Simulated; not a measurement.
# Al7N8, PBE: a self-consistent calculation at fixed positions

Program: an electronic-structure code (development build), plane waves with its own PAW datasets. The cell is a crystal's, with a point defect. It was generated, and needn't be a real material.

## Input

Lengths are in Å, energies in eV and positions fractional. Keys for the starting density, mixing and convergence are left out.

```yaml
crystal:
  lattice:
    - [0.0, 4.39081561, 4.39081561]
    - [4.39081561, 0.0, 4.39081561]
    - [4.39081561, 4.39081561, 0.0]
  atoms:
    - { symbol: Al, position: [0.0, 0.0, 0.5] }
    - { symbol: Al, position: [0.0, 0.5, 0.0] }
    - { symbol: Al, position: [0.0, 0.5, 0.5] }
    - { symbol: Al, position: [0.5, 0.0, 0.0] }
    - { symbol: Al, position: [0.5, 0.0, 0.5] }
    - { symbol: Al, position: [0.5, 0.5, 0.0] }
    - { symbol: Al, position: [0.5, 0.5, 0.5] }
    - { symbol: "N", position: [0.125, 0.125, 0.125], spin: 0.75 }
    - { symbol: "N", position: [0.125, 0.125, 0.625], spin: 0.75 }
    - { symbol: "N", position: [0.125, 0.625, 0.125], spin: 0.75 }
    - { symbol: "N", position: [0.125, 0.625, 0.625] }
    - { symbol: "N", position: [0.625, 0.125, 0.125], spin: 0.75 }
    - { symbol: "N", position: [0.625, 0.125, 0.625] }
    - { symbol: "N", position: [0.625, 0.625, 0.125] }
    - { symbol: "N", position: [0.625, 0.625, 0.625] }
kpoints:
  mp_grid: { grid: [4, 4, 4], shift: [0.0, 0.0, 0.0] }
magnetization:
  spin_polarized: true
scf:
  occupations: { method: fermi_dirac }
hamiltonian:
  pseudopotentials: { kind: paw }
  xc: pbe
basis:
  ecutwfc: 420
```

## Result

- Free energy: -6846.8340 eV per cell, -456.4556 eV per atom (its zero depends on the PAW datasets)
- Energy extrapolated to zero smearing: -6846.7621 eV per cell
- Valence electrons: 61
- k-points at the start of the run: 8
- Spin: collinear
- Total spin moment of the cell: about 2.5 μB

Electrons near each atom are the smooth valence density's integral over a sphere (radii in Å: Al 1.40, N 1.02). The spheres may overlap, only waves up to 11 Å⁻¹ are summed, and the values aren't ionic charges. The spin moments are the program's own, from other spheres that don't overlap.

| Atom | Electrons | Spin moment, μB |
|---|---|---|
| Al 1 | 3.36 | 0.00 |
| Al 2 | 3.36 | 0.00 |
| Al 3 | 3.36 | 0.00 |
| Al 4 | 3.36 | 0.00 |
| Al 5 | 3.36 | 0.00 |
| Al 6 | 3.36 | 0.00 |
| Al 7 | 3.38 | 0.00 |
| N 8 | 4.87 | 0.45 |
| N 9 | 4.87 | 0.45 |
| N 10 | 4.87 | 0.45 |
| N 11 | 5.15 | 0.00 |
| N 12 | 4.87 | 0.45 |
| N 13 | 5.15 | 0.00 |
| N 14 | 5.15 | 0.00 |
| N 15 | 5.15 | 0.00 |

Long-wave Fourier components of the smooth valence density, as its integral over the cell times exp(-iG·r), in electrons:

| h k l | d, Å | Re | Im |
|---|---|---|---|
| 0 0 1 | 5.070 | -1.68 | 0.09 |
| 0 1 0 | 5.070 | -1.68 | 0.09 |
| 1 0 0 | 5.070 | -1.68 | 0.09 |
| 1 1 1 | 5.070 | -1.68 | -0.09 |
| 0 1 1 | 4.391 | -1.29 | 0.00 |
| 1 0 1 | 4.391 | -1.29 | 0.00 |
| 1 1 0 | 4.391 | -1.29 | 0.00 |
| 1 1 2 | 3.105 | -0.61 | 0.00 |
| 1 2 1 | 3.105 | -0.61 | 0.00 |
| 1 -1 0 | 3.105 | -0.61 | 0.00 |
| 2 1 1 | 3.105 | -0.61 | 0.00 |
| 0 1 -1 | 3.105 | -0.61 | 0.00 |
| 1 0 -1 | 3.105 | -0.61 | 0.00 |
| 0 1 2 | 2.648 | -0.15 | 0.11 |

This state isn't known to be the ground state.
